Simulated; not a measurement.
# Cu4Eu2Si2S8, LDA: a self-consistent calculation at fixed positions

Program: an electronic-structure code (development build), plane waves with its own PAW datasets. The cell is a known structure type with other elements put in, at an estimated volume. It was generated, and needn't be a real material.

## Input

Lengths are in Å, energies in eV and positions fractional. Keys for the starting density, mixing and convergence are left out.

```yaml
crystal:
  lattice:
    - [7.666215, 0.0, 0.0]
    - [0.0, 6.597002, 0.0]
    - [0.0, 0.0, 6.328281]
  atoms:
    - { symbol: Cu, position: [0.24741, 0.17426, 0.33723] }
    - { symbol: Cu, position: [0.25259, 0.82574, 0.83723] }
    - { symbol: Cu, position: [0.75259, 0.17426, 0.33723] }
    - { symbol: Cu, position: [0.74741, 0.82574, 0.83723] }
    - { symbol: Eu, position: [0.0, 0.34747, 0.84124] }
    - { symbol: Eu, position: [0.5, 0.65253, 0.34124] }
    - { symbol: Si, position: [0.0, 0.6743, 0.3451] }
    - { symbol: Si, position: [0.5, 0.3257, 0.8451] }
    - { symbol: S, position: [0.0, 0.3611, 0.4632] }
    - { symbol: S, position: [0.5, 0.6389, 0.9632] }
    - { symbol: S, position: [0.0, 0.6784, 0.9961] }
    - { symbol: S, position: [0.5, 0.3216, 0.4961] }
    - { symbol: S, position: [0.26269, 0.1724, 0.9589] }
    - { symbol: S, position: [0.23731, 0.8276, 0.4589] }
    - { symbol: S, position: [0.73731, 0.1724, 0.9589] }
    - { symbol: S, position: [0.76269, 0.8276, 0.4589] }
kpoints:
  mp_grid: { grid: [3, 3, 3], shift: [0.5, 0.0, 0.5] }
magnetization:
  spin_polarized: false
scf:
  occupations: { method: fermi_dirac, width: 0.0144 }
  lower_state_search: "off"
hamiltonian:
  pseudopotentials: { kind: paw }
  xc: lda
basis:
  ecutwfc: 420
```

## Result

- Free energy: -51523.6334 eV per cell, -3220.2271 eV per atom (its zero depends on the PAW datasets)
- Energy extrapolated to zero smearing: -51523.5855 eV per cell
- Valence electrons: 166
- k-points at the start of the run: 8
- Spin: not polarised

Electrons near each atom are the smooth valence density's integral over a sphere (radii in Å: Cu 1.40, Eu 1.40, Si 1.40, S 1.32). The spheres may overlap, only waves up to 11 Å⁻¹ are summed, and the values aren't ionic charges.

| Atom | Electrons |
|---|---|
| Cu 1 | 18.52 |
| Cu 2 | 18.52 |
| Cu 3 | 18.52 |
| Cu 4 | 18.52 |
| Eu 5 | 15.28 |
| Eu 6 | 15.28 |
| Si 7 | 3.74 |
| Si 8 | 3.74 |
| S 9 | 5.58 |
| S 10 | 5.58 |
| S 11 | 5.57 |
| S 12 | 5.57 |
| S 13 | 5.53 |
| S 14 | 5.53 |
| S 15 | 5.53 |
| S 16 | 5.53 |

Long-wave Fourier components of the smooth valence density, as its integral over the cell times exp(-iG·r), in electrons:

| h k l | d, Å | Re | Im |
|---|---|---|---|
| 0 1 0 | 6.597 | 11.6 | 0.00 |
| 1 1 0 | 5.000 | 0.00 | -16.2 |
| 1 -1 0 | 5.000 | 0.00 | 16.2 |
| 1 0 1 | 4.880 | 10.1 | 15.3 |
| 1 0 -1 | 4.880 | 10.1 | -15.3 |
| 0 1 1 | 4.567 | -27.7 | 16.9 |
| 0 1 -1 | 4.567 | 27.7 | 16.9 |
| 1 1 1 | 3.923 | -5.91 | -9.66 |
| 1 1 -1 | 3.923 | -5.91 | 9.66 |
| 1 -1 1 | 3.923 | -5.91 | -9.66 |
| 1 -1 -1 | 3.923 | -5.91 | 9.66 |
| 2 0 0 | 3.833 | -37.0 | 0.00 |
| 2 1 0 | 3.314 | -53.4 | 0.00 |
| 2 -1 0 | 3.314 | -53.4 | 0.00 |

This state isn't known to be the ground state.
